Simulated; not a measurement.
# B6Si, PBE: a self-consistent calculation at fixed positions

Program: an electronic-structure code (development build), plane waves with its own PAW datasets. The cell is strained, with displaced atoms. It was generated, and needn't be a real material.

## Input

Lengths are in Å, energies in eV and positions fractional. Keys for the starting density, mixing and convergence are left out.

```yaml
crystal:
  lattice:
    - [4.077345, 0.06211, 0.070746]
    - [0.06211, 4.03607, 0.04058]
    - [0.070746, 0.04058, 4.105222]
  atoms:
    - { symbol: B, position: [0.214658, 0.480786, 0.520914] }
    - { symbol: B, position: [0.533154, 0.181392, 0.51147] }
    - { symbol: B, position: [0.787205, 0.483691, 0.487598] }
    - { symbol: B, position: [0.503112, 0.823558, 0.4968] }
    - { symbol: B, position: [0.504682, 0.480217, 0.208668] }
    - { symbol: B, position: [0.473599, 0.484346, 0.823663] }
    - { symbol: Si, position: [0.001837, 0.973941, 0.973277] }
kpoints:
  mp_grid: { grid: [5, 5, 5], shift: [0.0, 0.0, 0.0] }
magnetization:
  spin_polarized: false
scf:
  occupations: { method: fermi_dirac }
  lower_state_search: "off"
hamiltonian:
  pseudopotentials: { kind: paw }
  xc: pbe
basis:
  ecutwfc: 420
```

## Result

- Free energy: -1567.0442 eV per cell, -223.8635 eV per atom (its zero depends on the PAW datasets)
- Energy extrapolated to zero smearing: -1567.0335 eV per cell
- Valence electrons: 22
- k-points at the start of the run: 63
- Spin: not polarised

Electrons near each atom are the smooth valence density's integral over a sphere (radii in Å: B 1.15, Si 1.40). The spheres may overlap, only waves up to 11 Å⁻¹ are summed, and the values aren't ionic charges.

| Atom | Electrons |
|---|---|
| B 1 | 3.53 |
| B 2 | 3.92 |
| B 3 | 3.60 |
| B 4 | 3.54 |
| B 5 | 3.70 |
| B 6 | 3.50 |
| Si 7 | 2.53 |

Long-wave Fourier components of the smooth valence density, as its integral over the cell times exp(-iG·r), in electrons:

| h k l | d, Å | Re | Im |
|---|---|---|---|
| 0 0 1 | 4.103 | -4.88 | 0.34 |
| 1 0 0 | 4.074 | -5.25 | 0.17 |
| 0 1 0 | 4.034 | -4.48 | -0.67 |
| 1 0 1 | 2.942 | 2.47 | -0.23 |
| 1 1 0 | 2.911 | 1.86 | 0.72 |
| 0 1 1 | 2.905 | 1.36 | 0.59 |
| 0 1 -1 | 2.849 | 1.19 | 0.18 |
| 1 0 -1 | 2.843 | 1.39 | -0.64 |
| 1 -1 0 | 2.824 | 1.38 | -0.07 |
| 1 1 1 | 2.418 | 1.80 | 0.00 |
| 1 -1 1 | 2.338 | 1.98 | -0.21 |
| 1 1 -1 | 2.332 | 2.38 | 0.21 |
| 1 -1 -1 | 2.315 | 2.54 | -0.06 |
| 0 0 2 | 2.051 | 1.69 | 0.09 |

This state isn't known to be the ground state.
